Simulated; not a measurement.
# PtCoF6, a composed functional: a self-consistent calculation at fixed positions

Program: an electronic-structure code (development build), plane waves with its own PAW datasets. The cell is strained, with displaced atoms. It was generated, and needn't be a real material.

## Input

Lengths are in Å, energies in eV and positions fractional. Keys for the starting density, mixing and convergence are left out.

```yaml
crystal:
  lattice:
    - [5.037283, 0.065479, 0.045794]
    - [-2.461935, 4.322349, -0.078644]
    - [0.004357, -2.962653, 4.749982]
  atoms:
    - { symbol: Pt, position: [0.033811, 0.009736, 0.009522] }
    - { symbol: Co, position: [0.496194, 0.007798, 0.524811] }
    - { symbol: F, position: [0.257926, 0.909037, 0.764599] }
    - { symbol: F, position: [0.880198, 0.109875, 0.749876] }
    - { symbol: F, position: [0.614506, 0.507511, 0.761881] }
    - { symbol: F, position: [0.765669, 0.114503, 0.282615] }
    - { symbol: F, position: [0.112865, 0.887349, 0.238083] }
    - { symbol: F, position: [0.361435, 0.470838, 0.223536] }
kpoints:
  mp_grid: { grid: [4, 5, 4], shift: [0.5, 0.0, 0.5] }
magnetization:
  spin_polarized: false
scf:
  occupations: { method: fermi_dirac }
  lower_state_search: "off"
hamiltonian:
  pseudopotentials: { kind: paw }
  xc: { exchange: { rpw86: 0.85, pbe: 0.15 }, correlation: lda }
basis:
  ecutwfc: 420
```

## Result

- Free energy: -22793.2987 eV per cell, -2849.1623 eV per atom (its zero depends on the PAW datasets)
- Energy extrapolated to zero smearing: -22793.2129 eV per cell
- Valence electrons: 77
- k-points at the start of the run: 40
- Spin: not polarised

Electrons near each atom are the smooth valence density's integral over a sphere (radii in Å: Pt 1.40, Co 1.39, F 0.96). The spheres may overlap, only waves up to 11 Å⁻¹ are summed, and the values aren't ionic charges.

| Atom | Electrons |
|---|---|
| Pt 1 | 18.05 |
| Co 2 | 16.67 |
| F 3 | 6.85 |
| F 4 | 6.72 |
| F 5 | 6.70 |
| F 6 | 6.70 |
| F 7 | 6.84 |
| F 8 | 6.84 |

Long-wave Fourier components of the smooth valence density, as the integral over the cell of the density times exp(-iG·r), in electrons:

| h k l | d, Å | Re | Im |
|---|---|---|---|
| 0 0 1 | 4.711 | 0.88 | 1.63 |
| 1 0 0 | 4.213 | -0.24 | -3.49 |
| 0 1 -1 | 4.191 | -1.58 | -0.74 |
| 1 -1 0 | 4.090 | 3.08 | -2.82 |
| 1 0 -1 | 3.736 | 29.4 | -0.27 |
| 1 -1 1 | 3.727 | 32.3 | -5.30 |
| 0 1 0 | 3.664 | 32.4 | -2.87 |
| 0 1 -2 | 2.779 | 14.5 | 2.02 |
| 1 0 1 | 2.762 | 16.5 | -7.90 |
| 1 -1 -1 | 2.695 | 17.8 | 0.58 |
| 1 1 -1 | 2.543 | 5.77 | -1.12 |
| 2 -1 0 | 2.518 | 5.11 | -1.69 |
| 1 -2 1 | 2.486 | 8.75 | -2.20 |
| 1 -1 2 | 2.395 | -5.85 | -1.73 |

This state isn't known to be the ground state. Spin polarisation was switched off, and a magnetic state may lie much lower.
